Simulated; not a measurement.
# CuSn, PBE: a self-consistent calculation at fixed positions

Program: an electronic-structure code (development build), plane waves with its own PAW datasets. The cell is a known structure type with other elements put in, then strained and with its atoms displaced. It was generated, and needn't be a real material.

## Input

Lengths are in Å, energies in eV and positions fractional. Keys for the starting density, mixing and convergence are left out.

```yaml
crystal:
  lattice:
    - [1.571849, 3.006363, 0.048429]
    - [-1.699113, 3.079839, -0.004903]
    - [0.107387, -1.998122, 3.922651]
  atoms:
    - { symbol: Cu, position: [0.018885, 0.915885, 0.013547] }
    - { symbol: Sn, position: [0.447782, 0.571382, 0.562575] }
kpoints:
  mp_grid: { grid: [6, 6, 5], shift: [0.0, 0.0, 0.5] }
magnetization:
  spin_polarized: false
scf:
  occupations: { method: fermi_dirac }
  lower_state_search: "off"
hamiltonian:
  pseudopotentials: { kind: paw }
  xc: pbe
basis:
  ecutwfc: 420
```

## Result

- Free energy: -12648.8170 eV per cell, -6324.4085 eV per atom (its zero depends on the PAW datasets)
- Energy extrapolated to zero smearing: -12648.8024 eV per cell
- Valence electrons: 33
- k-points at the start of the run: 92
- Spin: not polarised

Electrons near each atom are the smooth valence density's integral over a sphere (radii in Å: Cu 1.40, Sn 1.40). The spheres may overlap, only waves up to 11 Å⁻¹ are summed, and the values aren't ionic charges.

| Atom | Electrons |
|---|---|
| Cu 1 | 18.53 |
| Sn 2 | 12.31 |

Long-wave Fourier components of the smooth valence density, as its integral over the cell times exp(-iG·r), in electrons:

| h k l | d, Å | Re | Im |
|---|---|---|---|
| 0 0 1 | 3.935 | 6.93 | 2.43 |
| 1 1 -1 | 2.933 | 4.99 | 4.69 |
| 0 1 0 | 2.831 | 5.25 | 10.5 |
| 1 0 0 | 2.772 | 6.74 | -4.12 |
| 1 1 0 | 2.721 | 20.1 | 4.67 |
| 0 1 -1 | 2.650 | 18.4 | 7.47 |
| 1 0 -1 | 2.514 | 18.4 | 4.02 |
| 1 1 -2 | 2.101 | 14.2 | 9.83 |
| 1 0 1 | 2.080 | 16.9 | -2.71 |
| 0 1 1 | 2.058 | 14.0 | 0.98 |
| 0 0 2 | 1.968 | 14.6 | -5.44 |
| 1 1 1 | 1.879 | 6.04 | 5.81 |
| 0 1 -2 | 1.859 | 3.77 | 5.26 |
| 1 0 -2 | 1.781 | 8.33 | -3.43 |

This state isn't known to be the ground state.
